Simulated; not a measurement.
# HgLi, r2SCAN: a self-consistent calculation at fixed positions

Program: an electronic-structure code (development build), plane waves with its own PAW datasets. The cell is a known structure type with other elements put in, then strained and with its atoms displaced. It was generated, and needn't be a real material.

## Input

Lengths are in Å, energies in eV and positions fractional. Keys for the starting density, mixing and convergence are left out.

```yaml
crystal:
  lattice:
    - [-0.055462, 2.697918, 2.47742]
    - [2.532501, -0.101663, 2.523621]
    - [2.388399, 2.600016, 0.042439]
  atoms:
    - { symbol: Hg, position: [0.006142, 0.971513, 0.9829] }
    - { symbol: Li, position: [0.513513, 0.537437, 0.4467] }
kpoints:
  mp_grid: { grid: [6, 6, 6], shift: [0.5, 0.5, 0.0] }
magnetization:
  spin_polarized: false
scf:
  occupations: { method: cold, width: 0.2357 }
  lower_state_search: "off"
hamiltonian:
  pseudopotentials: { kind: paw }
  xc: r2scan
basis:
  ecutwfc: 500
```

## Result

- Free energy: -14032.9739 eV per cell, -7016.4869 eV per atom (its zero depends on the PAW datasets)
- Energy extrapolated to zero smearing: -14032.9730 eV per cell
- Valence electrons: 23
- k-points at the start of the run: 108
- Spin: not polarised

Electrons near each atom are the smooth valence density's integral over a sphere (radii in Å: Hg 1.40, Li 1.40). The spheres may overlap, only waves up to 11 Å⁻¹ are summed, and the values aren't ionic charges.

| Atom | Electrons |
|---|---|
| Hg 1 | 18.71 |
| Li 2 | 3.28 |

Long-wave Fourier components of the smooth valence density, as the integral over the cell of the density times exp(-iG·r), in electrons:

| h k l | d, Å | Re | Im |
|---|---|---|---|
| 0 1 0 | 3.055 | 10.7 | 2.73 |
| 1 0 0 | 2.977 | 10.6 | -0.32 |
| 1 1 1 | 2.904 | 9.96 | 2.98 |
| 0 0 1 | 2.835 | 10.1 | 0.67 |
| 1 0 1 | 2.694 | 13.0 | 1.21 |
| 0 1 1 | 2.482 | 11.6 | 3.09 |
| 1 1 0 | 2.478 | 11.8 | 0.94 |
| 1 -1 0 | 1.899 | 8.38 | -1.32 |
| 2 1 1 | 1.824 | 7.88 | 1.28 |
| 0 1 -1 | 1.823 | 7.78 | -0.29 |
| 1 2 1 | 1.786 | 7.14 | 2.33 |
| 1 1 2 | 1.759 | 7.09 | 2.62 |
| 1 0 -1 | 1.723 | 7.11 | -1.42 |
| 1 -1 1 | 1.641 | 4.13 | -1.22 |

This state isn't known to be the ground state.
